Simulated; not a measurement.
# Pu4O8, r2SCAN: a self-consistent calculation at fixed positions

Program: an electronic-structure code (development build), plane waves with its own PAW datasets. The cell is a known structure type with other elements put in, at an estimated volume. It was generated, and needn't be a real material.

## Input

Lengths are in Å, energies in eV and positions fractional. Keys for the starting density, mixing and convergence are left out.

```yaml
crystal:
  lattice:
    - [5.445644, 0.0, 0.0]
    - [0.0, 5.505896, 0.0]
    - [-0.899208, 0.0, 5.56421]
  atoms:
    - { symbol: Pu, position: [0.2759, 0.0412, 0.2078] }
    - { symbol: Pu, position: [0.7241, 0.5412, 0.2922] }
    - { symbol: Pu, position: [0.7241, 0.9588, 0.7922] }
    - { symbol: Pu, position: [0.2759, 0.4588, 0.7078] }
    - { symbol: O, position: [0.073, 0.346, 0.332] }
    - { symbol: O, position: [0.927, 0.846, 0.168] }
    - { symbol: O, position: [0.927, 0.654, 0.668] }
    - { symbol: O, position: [0.073, 0.154, 0.832] }
    - { symbol: O, position: [0.446, 0.748, 0.488] }
    - { symbol: O, position: [0.554, 0.248, 0.012] }
    - { symbol: O, position: [0.554, 0.252, 0.512] }
    - { symbol: O, position: [0.446, 0.752, 0.988] }
kpoints:
  mp_grid: { grid: [4, 3, 3], shift: [0.0, 0.0, 0.0] }
magnetization:
  spin_polarized: false
scf:
  occupations: { method: fermi_dirac, width: 0.0219 }
  lower_state_search: standard
hamiltonian:
  pseudopotentials: { kind: paw }
  xc: r2scan
basis:
  ecutwfc: 500
```

## Result

- Free energy: -64871.7044 eV per cell, -5405.9754 eV per atom (its zero depends on the PAW datasets)
- Energy extrapolated to zero smearing: -64871.6914 eV per cell
- Valence electrons: 112
- k-points at the start of the run: 14
- Spin: not polarised

Electrons near each atom are the smooth valence density's integral over a sphere (radii in Å: Pu 1.40, O 0.95). The spheres may overlap, only waves up to 11 Å⁻¹ are summed, and the values aren't ionic charges.

| Atom | Electrons |
|---|---|
| Pu 1 | 13.36 |
| Pu 2 | 13.36 |
| Pu 3 | 13.36 |
| Pu 4 | 13.36 |
| O 5 | 5.76 |
| O 6 | 5.76 |
| O 7 | 5.76 |
| O 8 | 5.76 |
| O 9 | 5.74 |
| O 10 | 5.74 |
| O 11 | 5.74 |
| O 12 | 5.74 |

Long-wave Fourier components of the smooth valence density, as the integral over the cell of the density times exp(-iG·r), in electrons:

| h k l | d, Å | Re | Im |
|---|---|---|---|
| 1 0 0 | 5.376 | -8.82 | 0.00 |
| 0 1 1 | 3.914 | 16.0 | 0.00 |
| 0 1 -1 | 3.914 | 16.0 | 0.00 |
| 1 1 0 | 3.846 | -10.4 | 0.00 |
| 1 -1 0 | 3.846 | 10.4 | 0.00 |
| 1 1 -1 | 3.348 | 29.9 | 0.00 |
| 1 -1 -1 | 3.348 | 29.9 | 0.00 |
| 1 1 1 | 3.007 | -20.1 | 0.00 |
| 1 -1 1 | 3.007 | -20.1 | 0.00 |
| 0 0 2 | 2.782 | -14.7 | 0.00 |
| 0 2 0 | 2.753 | -0.48 | 0.00 |
| 2 0 0 | 2.688 | -0.61 | 0.00 |
| 1 0 -2 | 2.649 | -14.6 | 0.00 |
| 0 1 2 | 2.483 | 5.88 | 0.00 |

This state isn't known to be the ground state.
